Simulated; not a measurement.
# Ag3Si3Er3, a composed functional +U: a self-consistent calculation at fixed positions

Program: an electronic-structure code (development build), plane waves with its own PAW datasets. The cell is a known structure type with other elements put in, then strained and with its atoms displaced. It was generated, and needn't be a real material.

## Input

Lengths are in Å, energies in eV and positions fractional. Keys for the starting density, mixing and convergence are left out.

```yaml
crystal:
  lattice:
    - [3.522553, 6.119414, 0.102033]
    - [-3.378272, 6.036114, 0.040669]
    - [0.036189, 0.048589, 4.141662]
  atoms:
    - { symbol: Ag, position: [0.281192, 0.753764, 0.543448] }
    - { symbol: Ag, position: [0.750512, 0.995723, 0.530594] }
    - { symbol: Ag, position: [0.977234, 0.236832, 0.55165] }
    - { symbol: Si, position: [0.990916, 0.001424, 0.014475] }
    - { symbol: Si, position: [0.314295, 0.341187, 0.489746] }
    - { symbol: Si, position: [0.659128, 0.700818, 0.480686] }
    - { symbol: Er, position: [0.56416, 0.433846, 0.972563] }
    - { symbol: Er, position: [0.366908, 0.009913, 0.009815] }
    - { symbol: Er, position: [0.007888, 0.593209, 0.993638] }
kpoints:
  mp_grid: { grid: [3, 3, 4], shift: [0.0, 0.5, 0.0] }
magnetization:
  spin_polarized: false
scf:
  occupations: { method: fermi_dirac, width: 0.1484 }
hamiltonian:
  pseudopotentials: { kind: paw }
  xc:
    exchange: { pbe: { weight: 1.0, kappa: 0.8, mu: 0.1752 } }
    correlation: { pbe: { weight: 1.0, beta: 0.0667 } }
  hubbard:
    projectors: all-electron-ortho-atomic
    sites: [{ species: Er, l: f, u_eff: 3.98 }]
basis:
  ecutwfc: 420
```

## Result

- Free energy: -60635.6254 eV per cell, -6737.2917 eV per atom (its zero depends on the PAW datasets)
- Energy extrapolated to zero smearing: -60635.3476 eV per cell
- Valence electrons: 135
- k-points at the start of the run: 19
- Spin: not polarised

Electrons near each atom are the smooth valence density's integral over a sphere (radii in Å: Ag 1.40, Si 1.40, Er 1.40). The spheres may overlap, only waves up to 11 Å⁻¹ are summed, and the values aren't ionic charges.

| Atom | Electrons |
|---|---|
| Ag 1 | 18.30 |
| Ag 2 | 18.22 |
| Ag 3 | 18.23 |
| Si 4 | 3.45 |
| Si 5 | 3.32 |
| Si 6 | 3.43 |
| Er 7 | 20.12 |
| Er 8 | 20.18 |
| Er 9 | 20.14 |

Eigenvalues of the Hubbard occupation matrices (for one spin):

- Er 7 4f: 0.01 0.96 0.97 0.97 0.99 0.99 0.99
- Er 8 4f: 0.00 0.96 0.97 0.97 0.99 0.99 0.99
- Er 9 4f: 0.00 0.96 0.97 0.97 0.99 0.99 0.99

Long-wave Fourier components of the smooth valence density, as its integral over the cell times exp(-iG·r), in electrons:

| h k l | d, Å | Re | Im |
|---|---|---|---|
| 1 1 0 | 6.075 | 9.23 | -4.77 |
| 1 0 0 | 6.061 | 2.23 | -5.10 |
| 0 1 0 | 5.939 | 4.61 | 2.50 |
| 0 0 1 | 4.140 | 5.74 | 13.8 |
| 2 1 0 | 3.529 | -37.7 | 6.43 |
| 1 0 1 | 3.462 | -17.9 | -6.15 |
| 1 1 1 | 3.459 | -19.3 | 8.15 |
| 1 2 0 | 3.457 | -27.0 | -9.35 |
| 1 -1 0 | 3.449 | -22.0 | -1.33 |
| 0 1 -1 | 3.402 | -25.0 | 1.61 |
| 0 1 1 | 3.391 | -22.2 | -0.25 |
| 1 1 -1 | 3.385 | -21.9 | -6.83 |
| 1 0 -1 | 3.377 | -15.2 | -10.9 |
| 2 2 0 | 3.038 | 7.10 | -10.4 |

This state isn't known to be the ground state.
